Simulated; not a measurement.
# Sn2Ti2Gd2, PBE +U: a self-consistent calculation at fixed positions

Program: an electronic-structure code (development build), plane waves with its own PAW datasets. The cell is a known structure type with other elements put in, at an estimated volume. It was generated, and needn't be a real material.

## Input

Lengths are in Å, energies in eV and positions fractional. Keys for the starting density, mixing and convergence are left out.

```yaml
crystal:
  lattice:
    - [0.0, 4.19959725, 0.0]
    - [4.19959725, 0.0, 0.0]
    - [2.09979862, 2.09979862, -7.98284959]
  atoms:
    - { symbol: Sn, position: [0.1268, 0.1268, 0.7464] }
    - { symbol: Sn, position: [0.8732, 0.8732, 0.2536] }
    - { symbol: Ti, position: [0.5, 0.0, 0.0] }
    - { symbol: Ti, position: [0.0, 0.5, 0.0] }
    - { symbol: Gd, position: [0.3251, 0.3251, 0.3498] }
    - { symbol: Gd, position: [0.6749, 0.6749, 0.6502] }
kpoints:
  mp_grid: { grid: [5, 5, 3], shift: [0.0, 0.0, 0.5] }
magnetization:
  spin_polarized: true
scf:
  occupations: { method: gaussian, width: 0.1101 }
hamiltonian:
  pseudopotentials: { kind: paw }
  xc: pbe
  hubbard:
    projectors: all-electron-ortho-atomic
    sites:
      - { species: Gd, l: f, u_eff: 6.45 }
      - { species: Ti, l: d, u_eff: 1.7 }
basis:
  ecutwfc: 420
```

## Result

- Free energy: -35711.9102 eV per cell, -5951.9850 eV per atom (its zero depends on the PAW datasets)
- Energy extrapolated to zero smearing: -35711.9040 eV per cell
- Valence electrons: 88
- k-points at the start of the run: 24
- Spin: collinear
- Total spin moment of the cell: about 18.4 μB

Electrons near each atom are the smooth valence density's integral over a sphere (radii in Å: Sn 1.40, Ti 1.40, Gd 1.40). The spheres may overlap, only waves up to 11 Å⁻¹ are summed, and the values aren't ionic charges. The spin moments are the program's own, from other spheres that don't overlap.

| Atom | Electrons | Spin moment, μB |
|---|---|---|
| Sn 1 | 12.58 | -0.07 |
| Sn 2 | 12.58 | -0.07 |
| Ti 3 | 10.75 | 1.20 |
| Ti 4 | 10.75 | 1.20 |
| Gd 5 | 15.75 | 7.27 |
| Gd 6 | 15.75 | 7.27 |

Long-wave Fourier components of the smooth valence density, as its integral over the cell times exp(-iG·r), in electrons:

| h k l | d, Å | Re | Im |
|---|---|---|---|
| 0 0 1 | 7.983 | 2.28 | 0.00 |
| 0 1 0 | 4.061 | 2.50 | 0.00 |
| 1 0 0 | 4.061 | 2.50 | 0.00 |
| 0 1 1 | 4.061 | 2.50 | 0.00 |
| 1 0 1 | 4.061 | 2.50 | 0.00 |
| 0 0 2 | 3.991 | -10.6 | 0.00 |
| 0 1 -1 | 3.297 | 9.10 | 0.00 |
| 1 0 -1 | 3.297 | 9.10 | 0.00 |
| 0 1 2 | 3.297 | 9.10 | 0.00 |
| 1 0 2 | 3.297 | 9.10 | 0.00 |
| 1 1 1 | 2.970 | 22.4 | 0.00 |
| 1 -1 0 | 2.970 | 22.4 | 0.00 |
| 1 1 0 | 2.783 | -25.3 | 0.00 |
| 1 1 2 | 2.783 | -25.3 | 0.00 |

This state isn't known to be the ground state.
